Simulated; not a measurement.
# O6Au4, r2SCAN: a self-consistent calculation at fixed positions

Program: an electronic-structure code (development build), plane waves with its own PAW datasets. The cell is strained, with displaced atoms. It was generated, and needn't be a real material.

## Input

Lengths are in Å, energies in eV and positions fractional. Keys for the starting density, mixing and convergence are left out.

```yaml
crystal:
  lattice:
    - [0.007361, -0.010655, 3.82297]
    - [0.007021, -5.284357, 1.926088]
    - [6.489151, 0.001254, -1.899185]
  atoms:
    - { symbol: O, position: [0.779706, 0.994097, 0.974885] }
    - { symbol: O, position: [0.540506, 0.534385, 0.484121] }
    - { symbol: O, position: [0.999357, 0.539688, 0.155025] }
    - { symbol: O, position: [0.280329, 0.460335, 0.854992] }
    - { symbol: O, position: [0.521695, 0.079791, 0.351397] }
    - { symbol: O, position: [0.200022, 0.96595, 0.656846] }
    - { symbol: Au, position: [0.5805, 0.761296, 0.923307] }
    - { symbol: Au, position: [0.427378, 0.270163, 0.080007] }
    - { symbol: Au, position: [0.439153, 0.267562, 0.560552] }
    - { symbol: Au, position: [0.027264, 0.772539, 0.407637] }
kpoints:
  mp_grid: { grid: [5, 4, 3], shift: [0.5, 0.0, 0.0] }
magnetization:
  spin_polarized: false
scf:
  occupations: { method: fermi_dirac, width: 0.0134 }
  lower_state_search: "off"
hamiltonian:
  pseudopotentials: { kind: paw }
  xc: r2scan
basis:
  ecutwfc: 500
```

## Result

- Free energy: -56046.7737 eV per cell, -5604.6774 eV per atom (its zero depends on the PAW datasets)
- Energy extrapolated to zero smearing: -56046.7737 eV per cell
- Valence electrons: 112
- k-points at the start of the run: 31
- Spin: not polarised

Electrons near each atom are the smooth valence density's integral over a sphere (radii in Å: O 0.95, Au 1.40). The spheres may overlap, only waves up to 11 Å⁻¹ are summed, and the values aren't ionic charges.

| Atom | Electrons |
|---|---|
| O 1 | 5.95 |
| O 2 | 5.76 |
| O 3 | 5.73 |
| O 4 | 5.74 |
| O 5 | 5.92 |
| O 6 | 5.60 |
| Au 7 | 18.51 |
| Au 8 | 18.67 |
| Au 9 | 18.64 |
| Au 10 | 18.22 |

Long-wave Fourier components of the smooth valence density, as the integral over the cell of the density times exp(-iG·r), in electrons:

| h k l | d, Å | Re | Im |
|---|---|---|---|
| 0 0 1 | 6.493 | 0.10 | -2.95 |
| 0 1 0 | 5.279 | -0.73 | -0.05 |
| 0 1 1 | 4.098 | -3.22 | 3.14 |
| 0 1 -1 | 4.093 | -0.91 | -0.27 |
| 1 1 0 | 3.474 | -12.0 | 33.1 |
| 1 1 -1 | 3.466 | -30.2 | -13.3 |
| 1 0 0 | 3.461 | -25.0 | -9.05 |
| 1 0 -1 | 3.456 | -12.3 | 19.5 |
| 0 0 2 | 3.246 | 30.3 | 5.20 |
| 1 1 1 | 2.774 | -0.45 | -4.40 |
| 0 1 2 | 2.767 | -31.2 | 2.14 |
| 1 0 1 | 2.767 | -5.94 | -0.28 |
| 0 1 -2 | 2.764 | 29.7 | -5.91 |
| 1 1 -2 | 2.763 | -4.15 | 10.8 |

This state isn't known to be the ground state.
